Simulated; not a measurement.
# N2C4PH5, a composed functional: a self-consistent calculation at fixed positions

Program: an electronic-structure code (development build), plane waves with its own PAW datasets. The system is an isolated atom, molecule or cluster in a periodic box.

## Input

Lengths are in Å, energies in eV and positions fractional. Keys for the starting density, mixing and convergence are left out.

```yaml
crystal:
  lattice:
    - [11.768017, 0.0, 0.0]
    - [0.0, 12.397929, 0.0]
    - [0.0, 0.0, 13.663162]
  atoms:
    - { symbol: "N", position: [0.543474958, 0.475235116, 0.440874197] }
    - { symbol: C, position: [0.599302983, 0.405449232, 0.502529323] }
    - { symbol: C, position: [0.615470224, 0.437525952, 0.600590411] }
    - { symbol: C, position: [0.586514808, 0.542362427, 0.628145472] }
    - { symbol: "N", position: [0.539413297, 0.610618428, 0.563841531] }
    - { symbol: C, position: [0.523821034, 0.578227415, 0.467883594] }
    - { symbol: P, position: [0.457168591, 0.672035358, 0.377996045] }
    - { symbol: H, position: [0.615724552, 0.327964642, 0.483326578] }
    - { symbol: H, position: [0.654480232, 0.382053255, 0.651798477] }
    - { symbol: H, position: [0.603752285, 0.568252602, 0.702405451] }
    - { symbol: H, position: [0.470617255, 0.605866995, 0.297594549] }
    - { symbol: H, position: [0.345519768, 0.641683398, 0.397730679] }
kpoints:
  mp_grid: { grid: [1, 1, 1], shift: [0.0, 0.0, 0.0] }
magnetization:
  spin_polarized: false
scf:
  occupations: { method: cold, width: 0.1875 }
  lower_state_search: "off"
hamiltonian:
  pseudopotentials: { kind: paw }
  xc: { exchange: r2scan, correlation: pbesol }
basis:
  ecutwfc: 500
```

## Result

- Free energy: -2622.6528 eV per cell, -218.5544 eV per atom (its zero depends on the PAW datasets)
- Energy extrapolated to zero smearing: -2622.6528 eV per cell
- Valence electrons: 36
- k-points at the start of the run: 1
- Spin: not polarised

Electrons near each atom are the smooth valence density's integral over a sphere (radii in Å: N 1.02, C 1.06, P 1.39, H 0.66). The spheres may overlap, only waves up to 11 Å⁻¹ are summed, and the values aren't ionic charges.

| Atom | Electrons |
|---|---|
| N 1 | 5.43 |
| C 2 | 4.78 |
| C 3 | 4.70 |
| C 4 | 4.82 |
| N 5 | 5.43 |
| C 6 | 4.74 |
| P 7 | 5.16 |
| H 8 | 0.98 |
| H 9 | 0.89 |
| H 10 | 0.89 |
| H 11 | 0.78 |
| H 12 | 0.77 |

Long-wave Fourier components of the smooth valence density, as its integral over the cell times exp(-iG·r), in electrons:

| h k l | d, Å | Re | Im |
|---|---|---|---|
| 0 0 1 | 13.663 | -29.0 | 1.24 |
| 0 1 0 | 12.398 | -28.1 | 6.07 |
| 1 0 0 | 11.768 | -30.6 | 9.60 |
| 0 1 1 | 9.181 | 25.5 | -6.45 |
| 0 1 -1 | 9.181 | 20.0 | -1.42 |
| 1 0 1 | 8.917 | 19.5 | -8.28 |
| 1 0 -1 | 8.917 | 30.0 | -7.80 |
| 1 1 0 | 8.535 | 27.2 | -15.0 |
| 1 -1 0 | 8.535 | 20.5 | -2.56 |
| 1 1 1 | 7.239 | -20.3 | 11.7 |
| 1 1 -1 | 7.239 | -24.2 | 11.0 |
| 1 -1 1 | 7.239 | -10.6 | 5.52 |
| 1 -1 -1 | 7.239 | -22.9 | 0.45 |
| 0 0 2 | 6.832 | 13.9 | -1.59 |

This state isn't known to be the ground state.
